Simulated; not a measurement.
# Nb2S8Cu2Cs4, PBE: a self-consistent calculation at fixed positions

Program: an electronic-structure code (development build), plane waves with its own PAW datasets. The cell is a slab in vacuum. It was generated, and needn't be a real material.

## Input

Lengths are in Å, energies in eV and positions fractional. Keys for the starting density, mixing and convergence are left out.

```yaml
crystal:
  lattice:
    - [14.648437, 0.0, 0.0]
    - [0.061075, 5.685481, 0.0]
    - [0.0, 0.0, 21.31685974]
  atoms:
    - { symbol: Nb, position: [0.133529, 0.083383, 0.49203624] }
    - { symbol: Nb, position: [0.637103, 0.395212, 0.49678624] }
    - { symbol: S, position: [0.191188, 0.380569, 0.58840226] }
    - { symbol: S, position: [0.249581, 0.877055, 0.46306212] }
    - { symbol: S, position: [0.083761, 0.437451, 0.41747306] }
    - { symbol: S, position: [0.989699, 0.921184, 0.53294775] }
    - { symbol: S, position: [0.591408, 0.116297, 0.40745226] }
    - { symbol: S, position: [0.512418, 0.618715, 0.52008709] }
    - { symbol: S, position: [0.674327, 0.157549, 0.5807641] }
    - { symbol: S, position: [0.75978, 0.566975, 0.46937533] }
    - { symbol: Cu, position: [0.125458, 0.685358, 0.49561665] }
    - { symbol: Cu, position: [0.626013, 0.868871, 0.49638618] }
    - { symbol: Cs, position: [0.347354, 0.372191, 0.39714489] }
    - { symbol: Cs, position: [0.88101, 0.357673, 0.60390396] }
    - { symbol: Cs, position: [0.3941, 0.082638, 0.5940039] }
    - { symbol: Cs, position: [0.84449, 0.12533, 0.39609604] }
kpoints:
  mp_grid: { grid: [2, 3, 1], shift: [0.0, 0.5, 0.0] }
magnetization:
  spin_polarized: false
scf:
  occupations: { method: fermi_dirac }
hamiltonian:
  pseudopotentials: { kind: paw }
  xc: pbe
basis:
  ecutwfc: 420
efield:
  axis: 3
  dipole_correction: true
```

## Result

- Free energy: -52266.7267 eV per cell, -3266.6704 eV per atom (its zero depends on the PAW datasets)
- Energy extrapolated to zero smearing: -52266.7246 eV per cell
- Valence electrons: 148
- k-points at the start of the run: 4
- Spin: not polarised

Electrons near each atom are the smooth valence density's integral over a sphere (radii in Å: Nb 1.40, S 1.32, Cu 1.40, Cs 1.40). The spheres may overlap, only waves up to 11 Å⁻¹ are summed, and the values aren't ionic charges.

| Atom | Electrons |
|---|---|
| Nb 1 | 11.40 |
| Nb 2 | 11.69 |
| S 3 | 5.08 |
| S 4 | 5.57 |
| S 5 | 5.22 |
| S 6 | 5.25 |
| S 7 | 5.22 |
| S 8 | 5.44 |
| S 9 | 5.35 |
| S 10 | 5.52 |
| Cu 11 | 18.82 |
| Cu 12 | 18.53 |
| Cs 13 | 6.68 |
| Cs 14 | 6.68 |
| Cs 15 | 6.68 |
| Cs 16 | 6.68 |

Long-wave Fourier components of the smooth valence density, as its integral over the cell times exp(-iG·r), in electrons:

| h k l | d, Å | Re | Im |
|---|---|---|---|
| 0 0 1 | 21.317 | -135 | -2.94 |
| 1 0 0 | 14.648 | -0.33 | 1.67 |
| 1 0 1 | 12.072 | -0.04 | -1.18 |
| 1 0 -1 | 12.072 | 0.84 | -1.63 |
| 0 0 2 | 10.658 | 103 | 4.99 |
| 1 0 2 | 8.618 | 0.39 | 0.98 |
| 1 0 -2 | 8.618 | -1.43 | 0.74 |
| 2 0 0 | 7.324 | -8.34 | -48.7 |
| 0 0 3 | 7.106 | -65.4 | -5.87 |
| 2 0 1 | 6.926 | 4.52 | 53.0 |
| 2 0 -1 | 6.926 | 9.92 | 48.8 |
| 1 0 3 | 6.393 | -0.89 | -1.60 |
| 1 0 -3 | 6.393 | 1.95 | 0.60 |
| 2 0 2 | 6.036 | 0.57 | -59.8 |

This state isn't known to be the ground state.
